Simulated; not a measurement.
# O2Nb2Na2, PBE: a self-consistent calculation at fixed positions

Program: an electronic-structure code (development build), plane waves with its own PAW datasets. The cell is a known structure type with other elements put in, then strained and with its atoms displaced. It was generated, and needn't be a real material.

## Input

Lengths are in Å, energies in eV and positions fractional. Keys for the starting density, mixing and convergence are left out.

```yaml
crystal:
  lattice:
    - [3.889856, 0.042867, -0.012353]
    - [0.042867, 3.949688, 0.027241]
    - [-0.020786, 0.045835, 6.417845]
  atoms:
    - { symbol: O, position: [0.992393, 0.631467, 0.271591] }
    - { symbol: O, position: [0.515461, 0.026817, 0.796782] }
    - { symbol: Nb, position: [0.024562, 0.995746, 0.950504] }
    - { symbol: Nb, position: [0.58508, 0.474482, 0.989422] }
    - { symbol: Na, position: [0.103562, 0.573845, 0.660518] }
    - { symbol: Na, position: [0.539296, 0.958501, 0.332438] }
kpoints:
  mp_grid: { grid: [5, 5, 3], shift: [0.5, 0.5, 0.5] }
magnetization:
  spin_polarized: false
scf:
  occupations: { method: fermi_dirac }
  lower_state_search: "off"
hamiltonian:
  pseudopotentials: { kind: paw }
  xc: pbe
basis:
  ecutwfc: 420
```

## Result

- Free energy: -13209.3818 eV per cell, -2201.5636 eV per atom (its zero depends on the PAW datasets)
- Energy extrapolated to zero smearing: -13209.3271 eV per cell
- Valence electrons: 56
- k-points at the start of the run: 38
- Spin: not polarised

Electrons near each atom are the smooth valence density's integral over a sphere (radii in Å: O 0.95, Nb 1.40, Na 1.40). The spheres may overlap, only waves up to 11 Å⁻¹ are summed, and the values aren't ionic charges.

| Atom | Electrons |
|---|---|
| O 1 | 5.47 |
| O 2 | 5.64 |
| Nb 3 | 11.59 |
| Nb 4 | 11.50 |
| Na 5 | 8.56 |
| Na 6 | 8.47 |

Long-wave Fourier components of the smooth valence density, as its integral over the cell times exp(-iG·r), in electrons:

| h k l | d, Å | Re | Im |
|---|---|---|---|
| 0 0 1 | 6.417 | 14.1 | 3.61 |
| 0 1 0 | 3.949 | 2.09 | 6.90 |
| 1 0 0 | 3.889 | 0.09 | 1.26 |
| 0 1 1 | 3.385 | 4.60 | -6.08 |
| 0 1 -1 | 3.342 | -1.64 | -2.65 |
| 1 0 -1 | 3.336 | -5.81 | 1.10 |
| 1 0 1 | 3.316 | 3.94 | 7.40 |
| 0 0 2 | 3.209 | -1.61 | 8.94 |
| 1 1 0 | 2.802 | -4.51 | 6.78 |
| 1 -1 0 | 2.741 | -8.29 | -4.22 |
| 1 1 1 | 2.573 | 11.8 | -1.51 |
| 1 1 -1 | 2.563 | 17.0 | -9.95 |
| 1 -1 -1 | 2.534 | 14.8 | -6.40 |
| 0 1 2 | 2.508 | -1.72 | 8.70 |

This state isn't known to be the ground state.
